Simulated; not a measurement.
# Zr2Be4, PBE: a self-consistent calculation at fixed positions

Program: an electronic-structure code (development build), plane waves with its own PAW datasets. The cell is a known structure type with other elements put in, then strained and with its atoms displaced. It was generated, and needn't be a real material.

## Input

Lengths are in Å, energies in eV and positions fractional. Keys for the starting density, mixing and convergence are left out.

```yaml
crystal:
  lattice:
    - [-0.027895, 3.25927, 3.354415]
    - [3.246355, 0.028211, 3.298309]
    - [3.267063, 3.223872, 0.007503]
  atoms:
    - { symbol: Zr, position: [0.994527, 0.995206, 0.019722] }
    - { symbol: Zr, position: [0.230693, 0.258175, 0.250299] }
    - { symbol: Be, position: [0.613966, 0.63821, 0.619821] }
    - { symbol: Be, position: [0.120155, 0.627034, 0.627139] }
    - { symbol: Be, position: [0.628596, 0.603475, 0.145264] }
    - { symbol: Be, position: [0.65049, 0.109967, 0.629166] }
kpoints:
  mp_grid: { grid: [5, 5, 5], shift: [0.0, 0.0, 0.5] }
magnetization:
  spin_polarized: false
scf:
  occupations: { method: fermi_dirac }
  lower_state_search: "off"
hamiltonian:
  pseudopotentials: { kind: paw }
  xc: pbe
basis:
  ecutwfc: 420
```

## Result

- Free energy: -8738.7966 eV per cell, -1456.4661 eV per atom (its zero depends on the PAW datasets)
- Energy extrapolated to zero smearing: -8738.7327 eV per cell
- Valence electrons: 32
- k-points at the start of the run: 63
- Spin: not polarised

Electrons near each atom are the smooth valence density's integral over a sphere (radii in Å: Zr 1.40, Be 1.31). The spheres may overlap, only waves up to 11 Å⁻¹ are summed, and the values aren't ionic charges.

| Atom | Electrons |
|---|---|
| Zr 1 | 10.43 |
| Zr 2 | 10.43 |
| Be 3 | 2.24 |
| Be 4 | 2.28 |
| Be 5 | 2.27 |
| Be 6 | 2.26 |

Long-wave Fourier components of the smooth valence density, as the integral over the cell of the density times exp(-iG·r), in electrons:

| h k l | d, Å | Re | Im |
|---|---|---|---|
| 1 0 0 | 3.825 | 7.22 | -5.73 |
| 1 1 1 | 3.782 | 5.49 | 5.74 |
| 0 0 1 | 3.770 | 5.91 | -7.13 |
| 0 1 0 | 3.739 | 5.73 | -5.79 |
| 1 1 0 | 3.322 | 0.14 | -0.03 |
| 0 1 1 | 3.270 | -0.16 | -0.28 |
| 1 0 1 | 3.227 | 0.07 | -1.34 |
| 1 0 -1 | 2.348 | 8.26 | 1.10 |
| 2 1 1 | 2.337 | 8.24 | 0.54 |
| 1 2 1 | 2.313 | 8.20 | 0.01 |
| 1 -1 0 | 2.299 | 8.04 | 0.77 |
| 1 1 2 | 2.295 | 7.99 | -0.47 |
| 0 1 -1 | 2.292 | 8.01 | 0.28 |
| 2 1 0 | 2.014 | 2.71 | 3.61 |

This state isn't known to be the ground state.
